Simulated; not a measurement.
# W2BiCuO8, PBE: a self-consistent calculation at fixed positions

Program: an electronic-structure code (development build), plane waves with its own PAW datasets. The cell matches entry 2002544 of the Crystallography Open Database, at 0.978 times its volume per atom.

## Input

Lengths are in Å, energies in eV and positions fractional. Keys for the starting density, mixing and convergence are left out.

```yaml
crystal:
  lattice:
    - [6.029114, 0.0, 0.0]
    - [-2.092839, 5.663744, 0.0]
    - [-0.161279, -2.082546, 4.508664]
  atoms:
    - { symbol: W, position: [0.0449, 0.6198, 0.3987] }
    - { symbol: W, position: [0.3816, 0.5812, 0.8943] }
    - { symbol: Bi, position: [0.7119, 0.0995, 0.6489] }
    - { symbol: Cu, position: [0.2125, 0.1007, 0.1463] }
    - { symbol: O, position: [0.167, 0.794, 0.186] }
    - { symbol: O, position: [0.943, 0.847, 0.621] }
    - { symbol: O, position: [0.796, 0.367, 0.119] }
    - { symbol: O, position: [0.204, 0.392, 0.102] }
    - { symbol: O, position: [0.497, 0.365, 0.647] }
    - { symbol: O, position: [0.66, 0.815, 0.096] }
    - { symbol: O, position: [0.047, 0.411, 0.617] }
    - { symbol: O, position: [0.371, 0.792, 0.685] }
kpoints:
  mp_grid: { grid: [3, 4, 4], shift: [0.5, 0.5, 0.0] }
magnetization:
  spin_polarized: false
scf:
  occupations: { method: fermi_dirac }
  lower_state_search: "off"
hamiltonian:
  pseudopotentials: { kind: paw }
  xc: pbe
basis:
  ecutwfc: 420
```

## Result

- Free energy: -44330.8007 eV per cell, -3694.2334 eV per atom (its zero depends on the PAW datasets)
- Energy extrapolated to zero smearing: -44330.8003 eV per cell
- Valence electrons: 110
- k-points at the start of the run: 24
- Spin: not polarised

Electrons near each atom are the smooth valence density's integral over a sphere (radii in Å: W 1.40, Bi 1.40, Cu 1.40, O 0.95). The spheres may overlap, only waves up to 11 Å⁻¹ are summed, and the values aren't ionic charges.

| Atom | Electrons |
|---|---|
| W 1 | 14.22 |
| W 2 | 13.81 |
| Bi 3 | 12.60 |
| Cu 4 | 18.78 |
| O 5 | 5.89 |
| O 6 | 5.83 |
| O 7 | 5.81 |
| O 8 | 5.83 |
| O 9 | 5.76 |
| O 10 | 5.79 |
| O 11 | 5.80 |
| O 12 | 5.81 |

Long-wave Fourier components of the smooth valence density, as the integral over the cell of the density times exp(-iG·r), in electrons:

| h k l | d, Å | Re | Im |
|---|---|---|---|
| 1 0 0 | 5.552 | 7.84 | -19.8 |
| 0 1 0 | 5.142 | -2.03 | 1.23 |
| 1 -1 0 | 4.820 | -5.24 | 4.24 |
| 0 0 1 | 4.509 | 5.09 | -2.78 |
| 0 1 -1 | 4.435 | 2.75 | 0.72 |
| 1 0 -1 | 3.880 | 5.49 | 2.43 |
| 1 -1 1 | 3.747 | -1.69 | -1.72 |
| 1 1 -1 | 3.239 | 16.4 | -36.5 |
| 1 0 1 | 3.214 | -22.8 | -28.7 |
| 1 1 0 | 3.203 | 1.39 | 4.10 |
| 2 -1 0 | 2.973 | -14.0 | -23.7 |
| 1 -1 -1 | 2.972 | 32.5 | 9.20 |
| 1 -2 1 | 2.871 | 17.3 | -27.6 |
| 0 1 1 | 2.849 | -0.52 | -8.90 |

This state isn't known to be the ground state.
